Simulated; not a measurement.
# Ge2Zn2P4, PBE: a self-consistent calculation at fixed positions

Program: an electronic-structure code (development build), plane waves with its own PAW datasets. The cell is disordered. It was generated, and needn't be a real material.

## Input

Lengths are in Å, energies in eV and positions fractional. Keys for the starting density, mixing and convergence are left out.

```yaml
crystal:
  lattice:
    - [6.013457, 0.424085, -0.796111]
    - [-0.47627, 5.787874, 0.364035]
    - [0.269275, 0.598985, 5.07923]
  atoms:
    - { symbol: Ge, position: [0.172479, 0.978748, 0.139687] }
    - { symbol: Ge, position: [0.114642, 0.716482, 0.673105] }
    - { symbol: Zn, position: [0.44915, 0.410733, 0.219814] }
    - { symbol: Zn, position: [0.970495, 0.507709, 0.200376] }
    - { symbol: P, position: [0.74142, 0.935817, 0.326534] }
    - { symbol: P, position: [0.910245, 0.210699, 0.695127] }
    - { symbol: P, position: [0.643489, 0.756029, 0.837555] }
    - { symbol: P, position: [0.465949, 0.194453, 0.763076] }
kpoints:
  mp_grid: { grid: [3, 3, 4], shift: [0.0, 0.0, 0.5] }
magnetization:
  spin_polarized: false
scf:
  occupations: { method: fermi_dirac }
  lower_state_search: "off"
hamiltonian:
  pseudopotentials: { kind: paw }
  xc: pbe
basis:
  ecutwfc: 420
```

## Result

- Free energy: -18245.6974 eV per cell, -2280.7122 eV per atom (its zero depends on the PAW datasets)
- Energy extrapolated to zero smearing: -18245.6262 eV per cell
- Valence electrons: 72
- k-points at the start of the run: 18
- Spin: not polarised

Electrons near each atom are the smooth valence density's integral over a sphere (radii in Å: Ge 1.40, Zn 1.40, P 1.39). The spheres may overlap, only waves up to 11 Å⁻¹ are summed, and the values aren't ionic charges.

| Atom | Electrons |
|---|---|
| Ge 1 | 12.52 |
| Ge 2 | 12.44 |
| Zn 3 | 10.87 |
| Zn 4 | 10.91 |
| P 5 | 4.00 |
| P 6 | 4.00 |
| P 7 | 4.02 |
| P 8 | 4.00 |

Long-wave Fourier components of the smooth valence density, as its integral over the cell times exp(-iG·r), in electrons:

| h k l | d, Å | Re | Im |
|---|---|---|---|
| 1 0 0 | 6.066 | 12.5 | -12.5 |
| 0 1 0 | 5.730 | -4.23 | 6.59 |
| 0 0 1 | 5.032 | 6.51 | -12.1 |
| 1 -1 0 | 4.181 | -3.21 | -17.3 |
| 0 1 1 | 4.154 | -6.97 | 2.85 |
| 1 1 0 | 4.149 | 5.47 | 8.13 |
| 1 0 -1 | 4.008 | 1.35 | -5.04 |
| 1 0 1 | 3.751 | -3.54 | -1.89 |
| 1 -1 -1 | 3.530 | 11.2 | 5.05 |
| 0 1 -1 | 3.493 | 11.5 | -9.01 |
| 1 1 1 | 3.334 | -7.43 | -6.92 |
| 1 1 -1 | 3.083 | 5.19 | -11.1 |
| 2 0 0 | 3.033 | 10.7 | -8.97 |
| 1 -1 1 | 2.973 | 0.25 | -14.5 |

This state isn't known to be the ground state.
